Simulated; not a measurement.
# Ca16O16, r2SCAN +U: a self-consistent calculation at fixed positions

Program: an electronic-structure code (development build), plane waves with its own PAW datasets. The cell is a crystal's, with a point defect. It was generated, and needn't be a real material.

## Input

Lengths are in Å, energies in eV and positions fractional. Keys for the starting density, mixing and convergence are left out.

```yaml
crystal:
  lattice:
    - [-4.8197577, 4.8197577, 4.8197577]
    - [4.8197577, -4.8197577, 4.8197577]
    - [4.8197577, 4.8197577, -4.8197577]
  atoms:
    - { symbol: Ca, position: [0.993499239, 0.993499239, 0.0] }
    - { symbol: Ca, position: [0.993499239, 0.25, 0.743499239] }
    - { symbol: Ca, position: [0.0, 0.5, 0.5] }
    - { symbol: Ca, position: [0.0, 0.75, 0.25] }
    - { symbol: Ca, position: [0.25, 0.993499239, 0.743499239] }
    - { symbol: Ca, position: [0.25, 0.25, 0.5] }
    - { symbol: Ca, position: [0.25, 0.506500761, 0.256500761] }
    - { symbol: Ca, position: [0.25, 0.75, 0.0] }
    - { symbol: Ca, position: [0.5, 0.0, 0.5] }
    - { symbol: Ca, position: [0.506500761, 0.25, 0.256500761] }
    - { symbol: Ca, position: [0.506500761, 0.506500761, 0.0] }
    - { symbol: Ca, position: [0.5, 0.75, 0.75] }
    - { symbol: Ca, position: [0.75, 0.0, 0.25] }
    - { symbol: Ca, position: [0.75, 0.25, 0.0] }
    - { symbol: Ca, position: [0.75, 0.5, 0.75] }
    - { symbol: Ca, position: [0.75, 0.75, 0.5] }
    - { symbol: O, position: [0.5, 0.5, 0.5] }
    - { symbol: O, position: [0.5, 0.75, 0.25] }
    - { symbol: O, position: [0.5, 0.0, 0.0] }
    - { symbol: O, position: [0.5, 0.25, 0.75] }
    - { symbol: O, position: [0.75, 0.5, 0.25] }
    - { symbol: O, position: [0.75, 0.75, 0.0] }
    - { symbol: O, position: [0.75, 0.0, 0.75] }
    - { symbol: O, position: [0.75, 0.25, 0.5] }
    - { symbol: O, position: [0.0, 0.5, 0.0] }
    - { symbol: O, position: [0.0, 0.75, 0.75] }
    - { symbol: O, position: [0.0, 0.0, 0.5] }
    - { symbol: O, position: [0.0, 0.25, 0.25] }
    - { symbol: O, position: [0.25, 0.5, 0.75] }
    - { symbol: O, position: [0.25, 0.75, 0.5] }
    - { symbol: O, position: [0.25, 0.0, 0.25] }
    - { symbol: O, position: [0.25, 0.25, 0.0], spin: 1.0 }
kpoints:
  mp_grid: { grid: [3, 3, 3], shift: [0.0, 0.0, 0.0] }
magnetization:
  spin_polarized: true
scf:
  occupations: { method: fermi_dirac, width: 0.0788 }
hamiltonian:
  pseudopotentials: { kind: paw }
  xc: r2scan
  hubbard:
    projectors: all-electron-ortho-atomic
    sites: [{ species: O, l: p, u_eff: 6.38 }]
basis:
  ecutwfc: 500
total_charge: 1
```

## Result

- Free energy: -38290.4250 eV per cell, -1196.5758 eV per atom (its zero depends on the PAW datasets)
- Energy extrapolated to zero smearing: -38290.4250 eV per cell
- Valence electrons: 255
- k-points at the start of the run: 14 (the crystal's symmetry wasn't imposed)
- Spin: collinear

Electrons near each atom are the smooth valence density's integral over a sphere (radii in Å: Ca 1.40, O 0.95). The spheres may overlap, only waves up to 11 Å⁻¹ are summed, and the values aren't ionic charges. The spin moments are the program's own, from other spheres that don't overlap.

| Atom | Electrons | Spin moment, μB |
|---|---|---|
| Ca 1 | 8.55 | 0.01 |
| Ca 2 | 8.56 | 0.00 |
| Ca 3 | 8.56 | 0.00 |
| Ca 4 | 8.56 | 0.00 |
| Ca 5 | 8.56 | 0.00 |
| Ca 6 | 8.56 | 0.00 |
| Ca 7 | 8.56 | 0.00 |
| Ca 8 | 8.56 | 0.00 |
| Ca 9 | 8.56 | 0.00 |
| Ca 10 | 8.56 | 0.00 |
| Ca 11 | 8.55 | 0.01 |
| Ca 12 | 8.56 | 0.00 |
| Ca 13 | 8.56 | 0.00 |
| Ca 14 | 8.56 | 0.00 |
| Ca 15 | 8.56 | 0.00 |
| Ca 16 | 8.56 | 0.00 |
| O 17 | 5.77 | 0.00 |
| O 18 | 5.77 | 0.00 |
| O 19 | 5.77 | 0.00 |
| O 20 | 5.77 | 0.00 |
| O 21 | 5.77 | 0.00 |
| O 22 | 5.79 | 0.01 |
| O 23 | 5.77 | 0.00 |
| O 24 | 5.79 | 0.00 |
| O 25 | 5.77 | 0.00 |
| O 26 | 5.77 | 0.00 |
| O 27 | 5.77 | 0.00 |
| O 28 | 5.77 | 0.00 |
| O 29 | 5.77 | 0.00 |
| O 30 | 5.79 | 0.00 |
| O 31 | 5.77 | 0.00 |
| O 32 | 5.50 | 0.88 |

Long-wave Fourier components of the smooth valence density, as its integral over the cell times exp(-iG·r), in electrons:

| h k l | d, Å | Re | Im |
|---|---|---|---|
| 0 0 1 | 6.816 | -1.75 | 0.00 |
| 0 1 0 | 6.816 | 0.00 | 1.71 |
| 0 1 -1 | 6.816 | 0.00 | 1.71 |
| 1 0 0 | 6.816 | 0.00 | 1.71 |
| 1 0 -1 | 6.816 | 0.00 | 1.71 |
| 1 -1 0 | 6.816 | -1.75 | 0.00 |
| 1 1 -1 | 4.820 | 0.31 | 0.00 |
| 1 -1 1 | 4.820 | -0.47 | 0.00 |
| 1 -1 -1 | 4.820 | -0.47 | 0.00 |
| 0 1 1 | 3.935 | 0.00 | 1.45 |
| 0 1 -2 | 3.935 | 0.00 | 1.45 |
| 1 0 1 | 3.935 | 0.00 | 1.45 |
| 1 0 -2 | 3.935 | 0.00 | 1.45 |
| 1 -2 0 | 3.935 | 0.00 | -1.45 |

This state isn't known to be the ground state.
